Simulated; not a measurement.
# Ag5Ba2LaS6, a composed functional: a self-consistent calculation at fixed positions

Program: an electronic-structure code (development build), plane waves with its own PAW datasets. The cell is a known structure type with other elements put in, at an estimated volume, with no exact symmetry. It was generated, and needn't be a real material.

## Input

Lengths are in Å, energies in eV and positions fractional. Keys for the starting density, mixing and convergence are left out.

```yaml
crystal:
  lattice:
    - [0.03574756, 4.19615667, -0.01086902]
    - [7.11533957, -2.03929207, -0.06446874]
    - [1.0767011, 0.03666396, -11.35239414]
  atoms:
    - { symbol: Ag, position: [0.014337, 0.058103, 0.753957] }
    - { symbol: Ag, position: [0.970285, 0.952714, 0.247084] }
    - { symbol: Ag, position: [0.983417, 0.012742, 0.994838] }
    - { symbol: Ba, position: [0.241238, 0.520863, 0.303417] }
    - { symbol: Ba, position: [0.787832, 0.459473, 0.705047] }
    - { symbol: La, position: [0.500385, 0.004911, 0.488376] }
    - { symbol: S, position: [0.170908, 0.346944, 0.897946] }
    - { symbol: S, position: [0.839664, 0.674879, 0.093601] }
    - { symbol: S, position: [0.114898, 0.272689, 0.544617] }
    - { symbol: S, position: [0.870997, 0.732621, 0.44019] }
    - { symbol: Ag, position: [0.364402, 0.686018, 0.980064] }
    - { symbol: Ag, position: [0.700375, 0.288967, 0.052939] }
    - { symbol: S, position: [0.41834, 0.815496, 0.743436] }
    - { symbol: S, position: [0.597484, 0.168345, 0.262864] }
kpoints:
  mp_grid: { grid: [5, 3, 2], shift: [0.5, 0.5, 0.5] }
magnetization:
  spin_polarized: false
scf:
  occupations: { method: fermi_dirac, width: 0.0124 }
  lower_state_search: "off"
hamiltonian:
  pseudopotentials: { kind: paw }
  xc: { exchange: r2scan, correlation: pbesol }
basis:
  ecutwfc: 500
```

## Result

- Free energy: -61755.3606 eV per cell, -4411.0972 eV per atom (its zero depends on the PAW datasets)
- Energy extrapolated to zero smearing: -61755.3606 eV per cell
- Valence electrons: 162
- k-points at the start of the run: 15
- Spin: not polarised

Electrons near each atom are the smooth valence density's integral over a sphere (radii in Å: Ag 1.40, Ba 1.40, La 1.40, S 1.32). The spheres may overlap, only waves up to 11 Å⁻¹ are summed, and the values aren't ionic charges.

| Atom | Electrons |
|---|---|
| Ag 1 | 17.99 |
| Ag 2 | 18.05 |
| Ag 3 | 18.05 |
| Ba 4 | 7.36 |
| Ba 5 | 7.37 |
| La 6 | 8.13 |
| S 7 | 5.40 |
| S 8 | 5.44 |
| S 9 | 5.43 |
| S 10 | 5.43 |
| Ag 11 | 18.08 |
| Ag 12 | 18.02 |
| S 13 | 5.29 |
| S 14 | 5.46 |

Long-wave Fourier components of the smooth valence density, as the integral over the cell of the density times exp(-iG·r), in electrons:

| h k l | d, Å | Re | Im |
|---|---|---|---|
| 0 0 1 | 11.341 | 37.1 | -3.90 |
| 0 1 0 | 7.094 | 30.7 | -3.92 |
| 0 1 1 | 6.317 | 5.66 | -1.06 |
| 0 1 -1 | 5.751 | -5.23 | 0.40 |
| 0 0 2 | 5.671 | 10.3 | -1.81 |
| 0 1 2 | 4.673 | -24.2 | 4.03 |
| 0 1 -2 | 4.220 | -2.62 | -0.17 |
| 1 0 0 | 4.041 | 28.7 | 6.32 |
| 1 -1 0 | 4.006 | 17.2 | 12.2 |
| 1 0 1 | 3.849 | 14.9 | 5.57 |
| 1 -1 -1 | 3.807 | 13.1 | 5.68 |
| 0 0 3 | 3.780 | 31.6 | -8.17 |
| 1 0 -1 | 3.766 | -5.30 | 2.01 |
| 1 -1 1 | 3.748 | -8.25 | 10.2 |

This state isn't known to be the ground state.
